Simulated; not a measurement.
# Co4Ta2, PBE: a self-consistent calculation at fixed positions

Program: an electronic-structure code (development build), plane waves with its own PAW datasets. The cell is strained, with displaced atoms. It was generated, and needn't be a real material.

## Input

Lengths are in Å, energies in eV and positions fractional. Keys for the starting density, mixing and convergence are left out.

```yaml
crystal:
  lattice:
    - [0.031805, 3.294339, 3.422465]
    - [3.41125, 0.041878, 3.412392]
    - [3.369342, 3.242358, 0.083786]
  atoms:
    - { symbol: Co, position: [0.622146, 0.622939, 0.665176] }
    - { symbol: Co, position: [0.0624, 0.654171, 0.679819] }
    - { symbol: Co, position: [0.618775, 0.569751, 0.133087] }
    - { symbol: Co, position: [0.57648, 0.118011, 0.690706] }
    - { symbol: Ta, position: [0.966842, 0.052548, 0.013833] }
    - { symbol: Ta, position: [0.220056, 0.246869, 0.237311] }
kpoints:
  mp_grid: { grid: [5, 5, 5], shift: [0.0, 0.5, 0.5] }
magnetization:
  spin_polarized: false
scf:
  occupations: { method: fermi_dirac }
  lower_state_search: "off"
hamiltonian:
  pseudopotentials: { kind: paw }
  xc: pbe
basis:
  ecutwfc: 420
```

## Result

- Free energy: -40368.8144 eV per cell, -6728.1357 eV per atom (its zero depends on the PAW datasets)
- Energy extrapolated to zero smearing: -40368.6852 eV per cell
- Valence electrons: 94
- k-points at the start of the run: 63
- Spin: not polarised

Electrons near each atom are the smooth valence density's integral over a sphere (radii in Å: Co 1.39, Ta 1.40). The spheres may overlap, only waves up to 11 Å⁻¹ are summed, and the values aren't ionic charges.

| Atom | Electrons |
|---|---|
| Co 1 | 17.56 |
| Co 2 | 17.57 |
| Co 3 | 17.78 |
| Co 4 | 17.44 |
| Ta 5 | 11.51 |
| Ta 6 | 11.44 |

Long-wave Fourier components of the smooth valence density, as its integral over the cell times exp(-iG·r), in electrons:

| h k l | d, Å | Re | Im |
|---|---|---|---|
| 1 1 1 | 3.906 | -10.2 | -16.7 |
| 1 0 0 | 3.859 | -10.1 | 13.9 |
| 0 1 0 | 3.840 | -12.3 | 6.68 |
| 0 0 1 | 3.778 | 0.18 | 18.3 |
| 1 1 0 | 3.374 | -1.80 | -2.59 |
| 0 1 1 | 3.374 | -9.60 | -3.12 |
| 1 0 1 | 3.246 | -4.74 | -0.62 |
| 1 2 1 | 2.412 | 5.86 | 5.02 |
| 2 1 1 | 2.373 | 8.33 | 8.19 |
| 1 0 -1 | 2.360 | 8.86 | 3.65 |
| 1 -1 0 | 2.343 | 10.1 | -8.84 |
| 1 1 2 | 2.335 | 7.76 | -7.74 |
| 0 1 -1 | 2.307 | 10.2 | -5.75 |
| 2 2 1 | 2.055 | 16.8 | -22.8 |

This state isn't known to be the ground state.
